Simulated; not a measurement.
# LaMg, a composed functional: a self-consistent calculation at fixed positions

Program: an electronic-structure code (development build), plane waves with its own PAW datasets. The cell is a known structure type with other elements put in, at an estimated volume. It was generated, and needn't be a real material.

## Input

Lengths are in Å, energies in eV and positions fractional. Keys for the starting density, mixing and convergence are left out.

```yaml
crystal:
  lattice:
    - [3.911336, 0.0, 0.0]
    - [0.0, 3.911336, 0.0]
    - [0.0, 0.0, 3.911336]
  atoms:
    - { symbol: La, position: [0.5, 0.5, 0.5] }
    - { symbol: Mg, position: [0.0, 0.0, 0.0] }
kpoints:
  mp_grid: { grid: [3, 3, 3], shift: [0, 0, 0] }
magnetization:
  spin_polarized: false
scf:
  occupations: { method: fermi_dirac, width: 0.0601 }
hamiltonian:
  pseudopotentials: { kind: paw }
  xc:
    exchange: hjs_pbesol
    correlation: pbesol
    exx: { coeff: 0.225, omega: 0.214 }
basis:
  ecutwfc: 420
```

## Result

The hybrid ran on the mesh above. Its free energy and density were then corrected to a 5×5×5 mesh, by adding the change that a PBEsol run showed between the two meshes.

- Free energy: -8102.2981 eV per cell, -4051.1490 eV per atom (its zero depends on the PAW datasets)
- Valence electrons: 21
- k-points at the start of the run: 4
- Spin: not polarised

Electrons near each atom are the smooth valence density's integral over a sphere (radii in Å: La 1.40, Mg 1.40). The spheres may overlap, only waves up to 11 Å⁻¹ are summed, and the values aren't ionic charges.

| Atom | Electrons |
|---|---|
| La 1 | 8.20 |
| Mg 2 | 8.94 |

Long-wave Fourier components of the smooth valence density, as its integral over the cell times exp(-iG·r), in electrons:

| h k l | d, Å | Re | Im |
|---|---|---|---|
| 0 0 1 | 3.911 | 2.17 | 0.00 |
| 0 1 0 | 3.911 | 2.17 | 0.00 |
| 1 0 0 | 3.911 | 2.17 | 0.00 |
| 0 1 1 | 2.766 | 10.2 | 0.00 |
| 0 1 -1 | 2.766 | 10.2 | 0.00 |
| 1 0 1 | 2.766 | 10.2 | 0.00 |
| 1 0 -1 | 2.766 | 10.2 | 0.00 |
| 1 1 0 | 2.766 | 10.2 | 0.00 |
| 1 -1 0 | 2.766 | 10.2 | 0.00 |
| 1 1 1 | 2.258 | 3.98 | 0.00 |
| 1 1 -1 | 2.258 | 3.98 | 0.00 |
| 1 -1 1 | 2.258 | 3.98 | 0.00 |
| 1 -1 -1 | 2.258 | 3.98 | 0.00 |
| 0 0 2 | 1.956 | 7.04 | 0.00 |

This state isn't known to be the ground state.
